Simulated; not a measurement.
# Mg3Tl3Ce3, PBE: a self-consistent calculation at fixed positions

Program: an electronic-structure code (development build), plane waves with its own PAW datasets. The cell is disordered. It was generated, and needn't be a real material.

## Input

Lengths are in Å, energies in eV and positions fractional. Keys for the starting density, mixing and convergence are left out.

```yaml
crystal:
  lattice:
    - [5.954857, 0.257677, 0.69953]
    - [-0.622352, 7.127633, -0.052389]
    - [0.580654, -0.75148, 6.546577]
  atoms:
    - { symbol: Mg, position: [0.429098, 0.919701, 0.746922] }
    - { symbol: Mg, position: [0.679385, 0.988031, 0.118914] }
    - { symbol: Mg, position: [0.347101, 0.252207, 0.998503] }
    - { symbol: Tl, position: [0.941297, 0.793662, 0.539036] }
    - { symbol: Tl, position: [0.718014, 0.232223, 0.639138] }
    - { symbol: Tl, position: [0.533014, 0.582399, 0.837284] }
    - { symbol: Ce, position: [0.011611, 0.542894, 0.901973] }
    - { symbol: Ce, position: [0.484379, 0.62105, 0.339065] }
    - { symbol: Ce, position: [0.247871, 0.173038, 0.463819] }
kpoints:
  mp_grid: { grid: [3, 3, 3], shift: [0.0, 0.0, 0.5] }
magnetization:
  spin_polarized: false
scf:
  occupations: { method: fermi_dirac }
  lower_state_search: "off"
hamiltonian:
  pseudopotentials: { kind: paw }
  xc: pbe
basis:
  ecutwfc: 420
```

## Result

- Free energy: -59828.3161 eV per cell, -6647.5907 eV per atom (its zero depends on the PAW datasets)
- Energy extrapolated to zero smearing: -59827.8513 eV per cell
- Valence electrons: 105
- k-points at the start of the run: 14
- Spin: not polarised

Electrons near each atom are the smooth valence density's integral over a sphere (radii in Å: Mg 1.40, Tl 1.40, Ce 1.40). The spheres may overlap, only waves up to 11 Å⁻¹ are summed, and the values aren't ionic charges.

| Atom | Electrons |
|---|---|
| Mg 1 | 9.05 |
| Mg 2 | 8.79 |
| Mg 3 | 9.05 |
| Tl 4 | 11.32 |
| Tl 5 | 11.43 |
| Tl 6 | 11.58 |
| Ce 7 | 9.34 |
| Ce 8 | 9.32 |
| Ce 9 | 9.35 |

Long-wave Fourier components of the smooth valence density, as its integral over the cell times exp(-iG·r), in electrons:

| h k l | d, Å | Re | Im |
|---|---|---|---|
| 0 1 0 | 7.095 | -0.55 | 1.90 |
| 0 0 1 | 6.436 | -3.23 | 19.1 |
| 1 0 0 | 5.882 | -19.5 | 3.00 |
| 0 1 -1 | 5.085 | -8.51 | 2.09 |
| 1 0 1 | 4.833 | -13.0 | -3.76 |
| 1 -1 0 | 4.572 | 5.26 | -1.22 |
| 0 1 1 | 4.502 | -8.96 | -7.35 |
| 1 1 0 | 4.485 | -8.02 | 5.74 |
| 1 -1 1 | 4.211 | 5.05 | -4.28 |
| 1 0 -1 | 3.975 | -7.16 | -0.38 |
| 1 1 1 | 3.808 | -5.71 | 6.64 |
| 1 1 -1 | 3.563 | -18.5 | 0.10 |
| 0 2 0 | 3.547 | -4.85 | -10.3 |
| 1 -1 -1 | 3.380 | -9.98 | 19.2 |

This state isn't known to be the ground state.
